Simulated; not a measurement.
# AuCd2Ag, r2SCAN: a self-consistent calculation at fixed positions

Program: an electronic-structure code (development build), plane waves with its own PAW datasets. The cell is a crystal's, with a point defect. It was generated, and needn't be a real material.

## Input

Lengths are in Å, energies in eV and positions fractional. Keys for the starting density, mixing and convergence are left out.

```yaml
crystal:
  lattice:
    - [-1.3e-05, 3.234423, 3.234118]
    - [3.234232, -7.4e-05, 3.23418]
    - [3.234283, 3.234535, -0.000125]
  atoms:
    - { symbol: Au, position: [0.995517, 0.059187, 0.003921] }
    - { symbol: Cd, position: [0.306719, 0.26801, 0.239212] }
    - { symbol: Cd, position: [0.680563, 0.738255, 0.809732] }
    - { symbol: Ag, position: [0.513976, 0.506456, 0.478662] }
kpoints:
  mp_grid: { grid: [5, 5, 5], shift: [0.0, 0.0, 0.0] }
magnetization:
  spin_polarized: false
scf:
  occupations: { method: fermi_dirac }
  lower_state_search: "off"
hamiltonian:
  pseudopotentials: { kind: paw }
  xc: r2scan
basis:
  ecutwfc: 500
```

## Result

- Free energy: -37303.2120 eV per cell, -9325.8030 eV per atom (its zero depends on the PAW datasets)
- Energy extrapolated to zero smearing: -37303.1973 eV per cell
- Valence electrons: 78
- k-points at the start of the run: 63
- Spin: not polarised

Electrons near each atom are the smooth valence density's integral over a sphere (radii in Å: Au 1.40, Cd 1.40, Ag 1.40). The spheres may overlap, only waves up to 11 Å⁻¹ are summed, and the values aren't ionic charges.

| Atom | Electrons |
|---|---|
| Au 1 | 18.08 |
| Cd 2 | 19.02 |
| Cd 3 | 19.09 |
| Ag 4 | 18.29 |

Long-wave Fourier components of the smooth valence density, as the integral over the cell of the density times exp(-iG·r), in electrons:

| h k l | d, Å | Re | Im |
|---|---|---|---|
| 0 0 1 | 3.735 | 6.12 | -3.31 |
| 0 1 0 | 3.735 | -4.43 | -4.39 |
| 1 0 0 | 3.735 | -12.4 | 1.19 |
| 1 1 1 | 3.735 | 6.46 | -6.14 |
| 1 0 1 | 3.235 | -1.82 | 3.84 |
| 0 1 1 | 3.234 | -2.80 | 1.26 |
| 1 1 0 | 3.234 | 0.07 | -6.44 |
| 0 1 -1 | 2.287 | 38.0 | -1.95 |
| 1 1 2 | 2.287 | 38.3 | -8.00 |
| 1 -1 0 | 2.287 | 38.2 | 4.12 |
| 2 1 1 | 2.287 | 34.7 | -5.25 |
| 1 0 -1 | 2.287 | 35.4 | 1.64 |
| 1 2 1 | 2.287 | 36.0 | -9.23 |
| 1 0 2 | 1.950 | -2.02 | -1.37 |

This state isn't known to be the ground state.
